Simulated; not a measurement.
# Co2Ga6V2, r2SCAN: a self-consistent calculation at fixed positions

Program: an electronic-structure code (development build), plane waves with its own PAW datasets. The cell is a known structure type with other elements put in, at an estimated volume. It was generated, and needn't be a real material.

## Input

Lengths are in Å, energies in eV and positions fractional. Keys for the starting density, mixing and convergence are left out.

```yaml
crystal:
  lattice:
    - [3.687809, 0.0, 0.0]
    - [1.843905, -10.64491, 0.0]
    - [0.0, 0.0, -3.615023]
  atoms:
    - { symbol: Co, position: [0.205, 0.59, 0.75] }
    - { symbol: Co, position: [0.795, 0.41, 0.25] }
    - { symbol: Ga, position: [0.653, 0.694, 0.75] }
    - { symbol: Ga, position: [0.347, 0.306, 0.25] }
    - { symbol: V, position: [0.928, 0.144, 0.75] }
    - { symbol: V, position: [0.072, 0.856, 0.25] }
    - { symbol: Ga, position: [0.326, 0.348, 0.75] }
    - { symbol: Ga, position: [0.674, 0.652, 0.25] }
    - { symbol: Ga, position: [0.525, 0.95, 0.75] }
    - { symbol: Ga, position: [0.475, 0.05, 0.25] }
kpoints:
  mp_grid: { grid: [5, 2, 5], shift: [0.5, 0.0, 0.5] }
magnetization:
  spin_polarized: false
scf:
  occupations: { method: fermi_dirac }
  lower_state_search: "off"
hamiltonian:
  pseudopotentials: { kind: paw }
  xc: r2scan
basis:
  ecutwfc: 500
```

## Result

- Free energy: -38824.7474 eV per cell, -3882.4747 eV per atom (its zero depends on the PAW datasets)
- Energy extrapolated to zero smearing: -38824.6312 eV per cell
- Valence electrons: 138
- k-points at the start of the run: 18
- Spin: not polarised

Electrons near each atom are the smooth valence density's integral over a sphere (radii in Å: Co 1.39, Ga 1.40, V 1.40). The spheres may overlap, only waves up to 11 Å⁻¹ are summed, and the values aren't ionic charges.

| Atom | Electrons |
|---|---|
| Co 1 | 16.94 |
| Co 2 | 16.94 |
| Ga 3 | 13.95 |
| Ga 4 | 13.95 |
| V 5 | 11.84 |
| V 6 | 11.84 |
| Ga 7 | 13.59 |
| Ga 8 | 13.59 |
| Ga 9 | 12.88 |
| Ga 10 | 12.88 |

Long-wave Fourier components of the smooth valence density, as its integral over the cell times exp(-iG·r), in electrons:

| h k l | d, Å | Re | Im |
|---|---|---|---|
| 0 1 0 | 10.645 | -11.8 | 0.00 |
| 0 2 0 | 5.322 | 1.35 | 0.00 |
| 1 0 0 | 3.634 | -15.8 | 0.00 |
| 1 1 0 | 3.634 | -15.8 | 0.00 |
| 0 3 0 | 3.548 | 34.7 | 0.00 |
| 0 1 1 | 3.423 | -8.64 | 0.00 |
| 0 1 -1 | 3.423 | 8.64 | 0.00 |
| 1 2 0 | 3.272 | 4.28 | 0.00 |
| 1 -1 0 | 3.272 | 4.28 | 0.00 |
| 0 2 1 | 2.990 | 22.9 | 0.00 |
| 0 2 -1 | 2.990 | -22.9 | 0.00 |
| 1 3 0 | 2.788 | -11.9 | 0.00 |
| 1 -2 0 | 2.788 | -11.9 | 0.00 |
| 0 4 0 | 2.661 | -33.9 | 0.00 |

This state isn't known to be the ground state.
